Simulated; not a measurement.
# Yb2Fe3F, a composed functional: a self-consistent calculation at fixed positions

Program: an electronic-structure code (development build), plane waves with its own PAW datasets. The cell is a crystal's, with a point defect. It was generated, and needn't be a real material.

## Input

Lengths are in Å, energies in eV and positions fractional. Keys for the starting density, mixing and convergence are left out.

```yaml
crystal:
  lattice:
    - [0.070133, 3.767768, 3.808243]
    - [3.609212, 0.053469, 3.824908]
    - [3.586316, 3.761537, 0.076365]
  atoms:
    - { symbol: Yb, position: [0.998444, 0.003008, 0.983846] }
    - { symbol: Yb, position: [0.270113, 0.206626, 0.214594] }
    - { symbol: Fe, position: [0.655456, 0.637315, 0.613954] }
    - { symbol: Fe, position: [0.222944, 0.65381, 0.511449] }
    - { symbol: Fe, position: [0.734799, 0.682384, 0.015236] }
    - { symbol: F, position: [0.500956, 0.175002, 0.62795] }
kpoints:
  mp_grid: { grid: [4, 4, 4], shift: [0.0, 0.0, 0.0] }
magnetization:
  spin_polarized: false
scf:
  occupations: { method: cold, width: 0.1547 }
  lower_state_search: "off"
hamiltonian:
  pseudopotentials: { kind: paw }
  xc:
    exchange: { pbe: { weight: 1.0, kappa: 1.063, mu: 0.12 } }
    correlation: { pbe: { weight: 1.0, beta: 0.0561 } }
basis:
  ecutwfc: 420
```

## Result

- Free energy: -41464.9777 eV per cell, -6910.8296 eV per atom (its zero depends on the PAW datasets)
- Energy extrapolated to zero smearing: -41465.0652 eV per cell
- Valence electrons: 103
- k-points at the start of the run: 36
- Spin: not polarised

Electrons near each atom are the smooth valence density's integral over a sphere (radii in Å: Yb 1.40, Fe 1.40, F 0.96). The spheres may overlap, only waves up to 11 Å⁻¹ are summed, and the values aren't ionic charges.

| Atom | Electrons |
|---|---|
| Yb 1 | 22.18 |
| Yb 2 | 22.20 |
| Fe 3 | 15.43 |
| Fe 4 | 15.60 |
| Fe 5 | 15.60 |
| F 6 | 6.61 |

Long-wave Fourier components of the smooth valence density, as its integral over the cell times exp(-iG·r), in electrons:

| h k l | d, Å | Re | Im |
|---|---|---|---|
| 1 1 1 | 4.337 | -1.05 | 7.47 |
| 0 1 0 | 4.255 | 5.58 | 8.98 |
| 1 0 0 | 4.226 | 4.39 | -7.71 |
| 0 0 1 | 4.220 | 9.16 | -4.10 |
| 1 1 0 | 3.777 | -7.77 | -7.35 |
| 1 0 1 | 3.737 | 1.21 | 8.76 |
| 0 1 1 | 3.562 | 6.18 | -13.0 |
| 2 1 1 | 2.678 | 19.1 | 11.6 |
| 0 1 -1 | 2.636 | 36.8 | -0.17 |
| 1 2 1 | 2.624 | 29.8 | 2.65 |
| 1 1 2 | 2.595 | 19.8 | 17.4 |
| 1 -1 0 | 2.562 | 36.6 | -9.90 |
| 1 0 -1 | 2.559 | 37.6 | 14.5 |
| 2 2 1 | 2.292 | 32.2 | -20.9 |

This state isn't known to be the ground state.
